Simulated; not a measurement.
# Rb2Yb2S4, PBE: a self-consistent calculation at fixed positions

Program: an electronic-structure code (development build), plane waves with its own PAW datasets. The cell is a known structure type with other elements put in, then strained and with its atoms displaced. It was generated, and needn't be a real material.

## Input

Lengths are in Å, energies in eV and positions fractional. Keys for the starting density, mixing and convergence are left out.

```yaml
crystal:
  lattice:
    - [2.012855, 3.482571, 0.079298]
    - [-2.005669, 3.478422, 0.088659]
    - [-0.037203, 0.385368, 16.507065]
  atoms:
    - { symbol: Rb, position: [0.278228, 0.369849, 0.240452] }
    - { symbol: Rb, position: [0.634601, 0.658792, 0.750828] }
    - { symbol: Yb, position: [0.977758, 0.021659, 0.00922] }
    - { symbol: Yb, position: [0.058286, 0.016085, 0.500576] }
    - { symbol: S, position: [0.283737, 0.349215, 0.597642] }
    - { symbol: S, position: [0.639921, 0.649865, 0.102818] }
    - { symbol: S, position: [0.329773, 0.325461, 0.920164] }
    - { symbol: S, position: [0.612057, 0.690319, 0.406754] }
kpoints:
  mp_grid: { grid: [5, 5, 2], shift: [0.0, 0.0, 0.5] }
magnetization:
  spin_polarized: false
scf:
  occupations: { method: fermi_dirac }
  lower_state_search: "off"
hamiltonian:
  pseudopotentials: { kind: paw }
  xc: pbe
basis:
  ecutwfc: 420
```

## Result

- Free energy: -37744.8990 eV per cell, -4718.1124 eV per atom (its zero depends on the PAW datasets)
- Energy extrapolated to zero smearing: -37744.6806 eV per cell
- Valence electrons: 90
- k-points at the start of the run: 25
- Spin: not polarised

Electrons near each atom are the smooth valence density's integral over a sphere (radii in Å: Rb 1.40, Yb 1.40, S 1.32). The spheres may overlap, only waves up to 11 Å⁻¹ are summed, and the values aren't ionic charges.

| Atom | Electrons |
|---|---|
| Rb 1 | 7.48 |
| Rb 2 | 7.45 |
| Yb 3 | 21.96 |
| Yb 4 | 22.01 |
| S 5 | 5.31 |
| S 6 | 5.34 |
| S 7 | 5.32 |
| S 8 | 5.33 |

Long-wave Fourier components of the smooth valence density, as the integral over the cell of the density times exp(-iG·r), in electrons:

| h k l | d, Å | Re | Im |
|---|---|---|---|
| 0 0 1 | 16.493 | 0.67 | -1.86 |
| 0 0 2 | 8.246 | 37.6 | -4.38 |
| 0 0 3 | 5.498 | -0.84 | -3.20 |
| 0 0 4 | 4.123 | 37.5 | -1.53 |
| 1 0 0 | 3.483 | 22.8 | -6.57 |
| 1 1 0 | 3.478 | 23.1 | -9.92 |
| 0 1 0 | 3.476 | 22.3 | -3.52 |
| 1 1 1 | 3.436 | 4.35 | 8.20 |
| 1 0 1 | 3.421 | -1.84 | 7.03 |
| 0 1 1 | 3.421 | -2.13 | -1.86 |
| 1 0 -1 | 3.394 | 2.82 | 10.6 |
| 0 1 -1 | 3.382 | 0.93 | -1.34 |
| 1 1 -1 | 3.371 | -0.20 | 9.02 |
| 0 0 5 | 3.299 | 1.30 | -2.76 |

This state isn't known to be the ground state.
